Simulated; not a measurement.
# Ti2S4Li2, r2SCAN: a self-consistent calculation at fixed positions

Program: an electronic-structure code (development build), plane waves with its own PAW datasets. The cell is disordered. It was generated, and needn't be a real material.

## Input

Lengths are in Å, energies in eV and positions fractional. Keys for the starting density, mixing and convergence are left out.

```yaml
crystal:
  lattice:
    - [5.159125, 0.062444, 0.591616]
    - [0.643379, 5.148999, 0.810662]
    - [-0.14796, -0.256879, 4.838428]
  atoms:
    - { symbol: Ti, position: [0.702937, 0.300137, 0.526512] }
    - { symbol: Ti, position: [0.595251, 0.738531, 0.846424] }
    - { symbol: S, position: [0.852614, 0.105807, 0.040059] }
    - { symbol: S, position: [0.34017, 0.418713, 0.177546] }
    - { symbol: S, position: [0.077911, 0.527767, 0.822671] }
    - { symbol: S, position: [0.950729, 0.67542, 0.248039] }
    - { symbol: Li, position: [0.191358, 0.104398, 0.673076] }
    - { symbol: Li, position: [0.514549, 0.912449, 0.322411] }
kpoints:
  mp_grid: { grid: [4, 4, 4], shift: [0.5, 0.5, 0.5] }
magnetization:
  spin_polarized: false
scf:
  occupations: { method: fermi_dirac }
  lower_state_search: "off"
hamiltonian:
  pseudopotentials: { kind: paw }
  xc: r2scan
basis:
  ecutwfc: 500
```

## Result

- Free energy: -9041.5734 eV per cell, -1130.1967 eV per atom (its zero depends on the PAW datasets)
- Energy extrapolated to zero smearing: -9041.4814 eV per cell
- Valence electrons: 54
- k-points at the start of the run: 32
- Spin: not polarised

Electrons near each atom are the smooth valence density's integral over a sphere (radii in Å: Ti 1.40, S 1.32, Li 1.40). The spheres may overlap, only waves up to 11 Å⁻¹ are summed, and the values aren't ionic charges.

| Atom | Electrons |
|---|---|
| Ti 1 | 10.68 |
| Ti 2 | 10.73 |
| S 3 | 5.40 |
| S 4 | 5.48 |
| S 5 | 5.49 |
| S 6 | 5.47 |
| Li 7 | 2.92 |
| Li 8 | 3.04 |

Long-wave Fourier components of the smooth valence density, as the integral over the cell of the density times exp(-iG·r), in electrons:

| h k l | d, Å | Re | Im |
|---|---|---|---|
| 0 1 0 | 5.172 | -6.69 | 0.03 |
| 1 0 0 | 5.122 | -4.03 | 12.0 |
| 0 0 1 | 4.812 | 1.90 | 4.12 |
| 1 1 0 | 3.934 | -0.03 | -1.02 |
| 0 1 1 | 3.687 | -2.47 | 9.46 |
| 1 0 1 | 3.635 | -0.94 | -6.61 |
| 1 -1 0 | 3.402 | -2.15 | 4.28 |
| 1 0 -1 | 3.392 | 4.17 | -0.72 |
| 0 1 -1 | 3.379 | 3.38 | 10.1 |
| 1 1 1 | 3.241 | 2.88 | -1.45 |
| 1 1 -1 | 2.882 | -14.9 | 1.69 |
| 1 -1 -1 | 2.793 | 11.2 | 8.20 |
| 1 -1 1 | 2.763 | 4.63 | 11.5 |
| 0 2 0 | 2.586 | -8.02 | 0.13 |

This state isn't known to be the ground state.
